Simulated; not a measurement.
# Cd2C2O6, a composed functional: a self-consistent calculation at fixed positions

Program: an electronic-structure code (development build), plane waves with its own PAW datasets. The cell matches entry 9010203 of the Crystallography Open Database, at 1.038 times its volume per atom.

## Input

Lengths are in Å, energies in eV and positions fractional. Keys for the starting density, mixing and convergence are left out.

```yaml
crystal:
  lattice:
    - [2.490965, 4.314476, 0.0]
    - [-2.490965, 4.314476, 0.0]
    - [-2.490965, 1.438155, 5.499865]
  atoms:
    - { symbol: Cd, position: [0.0, 0.0, 0.0] }
    - { symbol: Cd, position: [0.5, 0.0, 0.5] }
    - { symbol: C, position: [0.25, 0.5, 0.75] }
    - { symbol: C, position: [0.75, 0.5, 0.25] }
    - { symbol: O, position: [0.51, 0.24, 0.75] }
    - { symbol: O, position: [0.25, 0.76, 0.75] }
    - { symbol: O, position: [0.99, 0.5, 0.75] }
    - { symbol: O, position: [0.49, 0.76, 0.25] }
    - { symbol: O, position: [0.75, 0.24, 0.25] }
    - { symbol: O, position: [0.01, 0.5, 0.25] }
kpoints:
  mp_grid: { grid: [4, 5, 4], shift: [0.0, 0.5, 0.5] }
magnetization:
  spin_polarized: false
scf:
  occupations: { method: methfessel_paxton, width: 0.0689 }
  lower_state_search: "off"
hamiltonian:
  pseudopotentials: { kind: paw }
  xc: { exchange: pbe, correlation: lda }
basis:
  ecutwfc: 420
```

## Result

- Free energy: -20580.6949 eV per cell, -2058.0695 eV per atom (its zero depends on the PAW datasets)
- Energy extrapolated to zero smearing: -20580.6949 eV per cell
- Valence electrons: 84
- k-points at the start of the run: 40
- Spin: not polarised

Electrons near each atom are the smooth valence density's integral over a sphere (radii in Å: Cd 1.40, C 1.06, O 0.95). The spheres may overlap, only waves up to 11 Å⁻¹ are summed, and the values aren't ionic charges.

| Atom | Electrons |
|---|---|
| Cd 1 | 18.59 |
| Cd 2 | 18.59 |
| C 3 | 5.84 |
| C 4 | 5.84 |
| O 5 | 5.96 |
| O 6 | 5.96 |
| O 7 | 5.96 |
| O 8 | 5.96 |
| O 9 | 5.96 |
| O 10 | 5.96 |

Long-wave Fourier components of the smooth valence density, as its integral over the cell times exp(-iG·r), in electrons:

| h k l | d, Å | Re | Im |
|---|---|---|---|
| 0 1 0 | 3.823 | 16.8 | 0.00 |
| 1 0 -1 | 3.823 | 16.8 | 0.00 |
| 1 1 1 | 3.823 | 16.8 | 0.00 |
| 1 0 1 | 2.982 | 38.5 | 0.00 |
| 0 1 2 | 2.982 | 38.5 | 0.00 |
| 1 1 -1 | 2.982 | 38.5 | 0.00 |
| 0 0 2 | 2.750 | -3.78 | 0.00 |
| 1 -1 -1 | 2.491 | 17.8 | 0.00 |
| 2 1 0 | 2.491 | 17.8 | 0.00 |
| 1 2 1 | 2.491 | 17.8 | 0.00 |
| 1 -1 0 | 2.269 | -15.1 | 0.00 |
| 1 -1 -2 | 2.269 | 15.1 | 0.00 |
| 2 1 1 | 2.269 | 15.1 | 0.00 |
| 2 1 -1 | 2.269 | -15.1 | 0.00 |

This state isn't known to be the ground state.
